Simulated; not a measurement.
# BiO2, a composed functional: a self-consistent calculation at fixed positions

Program: an electronic-structure code (development build), plane waves with its own PAW datasets. The cell is a known structure type with other elements put in, then strained and with its atoms displaced. It was generated, and needn't be a real material.

## Input

Lengths are in Å, energies in eV and positions fractional. Keys for the starting density, mixing and convergence are left out.

```yaml
crystal:
  lattice:
    - [2.333253, 2.881894, 0.014456]
    - [2.382478, -2.922202, 0.025903]
    - [1.144785, -0.003043, -3.558273]
  atoms:
    - { symbol: Bi, position: [0.969564, 0.961789, 0.0281] }
    - { symbol: O, position: [0.472389, 0.421623, 0.735541] }
    - { symbol: O, position: [0.584143, 0.517146, 0.347109] }
kpoints:
  mp_grid: { grid: [5, 5, 5], shift: [0.0, 0.5, 0.0] }
magnetization:
  spin_polarized: false
scf:
  occupations: { method: fermi_dirac }
  lower_state_search: "off"
hamiltonian:
  pseudopotentials: { kind: paw }
  xc: { exchange: r2scan, correlation: pbe }
basis:
  ecutwfc: 500
```

## Result

- Free energy: -13540.4431 eV per cell, -4513.4810 eV per atom (its zero depends on the PAW datasets)
- Energy extrapolated to zero smearing: -13540.4264 eV per cell
- Valence electrons: 27
- k-points at the start of the run: 63
- Spin: not polarised

Electrons near each atom are the smooth valence density's integral over a sphere (radii in Å: Bi 1.40, O 0.95). The spheres may overlap, only waves up to 11 Å⁻¹ are summed, and the values aren't ionic charges.

| Atom | Electrons |
|---|---|
| Bi 1 | 12.83 |
| O 2 | 5.78 |
| O 3 | 5.88 |

Long-wave Fourier components of the smooth valence density, as its integral over the cell times exp(-iG·r), in electrons:

| h k l | d, Å | Re | Im |
|---|---|---|---|
| 0 1 0 | 3.587 | -0.02 | 0.41 |
| 0 0 1 | 3.568 | 5.89 | -0.75 |
| 1 0 0 | 3.527 | 0.14 | 3.31 |
| 1 -1 0 | 2.902 | 15.6 | -3.45 |
| 0 1 1 | 2.893 | 12.5 | 0.14 |
| 1 0 1 | 2.869 | 12.3 | -2.16 |
| 0 1 -1 | 2.276 | 5.20 | 2.24 |
| 1 0 -1 | 2.256 | 4.84 | 1.92 |
| 1 -1 1 | 2.255 | 3.25 | 0.29 |
| 1 1 0 | 2.251 | 10.4 | 2.33 |
| 1 -1 -1 | 2.247 | 3.53 | 0.92 |
| 1 1 1 | 2.226 | -0.30 | 2.68 |
| 0 2 0 | 1.794 | 6.94 | 3.13 |
| 1 -2 0 | 1.789 | -0.47 | 1.45 |

This state isn't known to be the ground state.
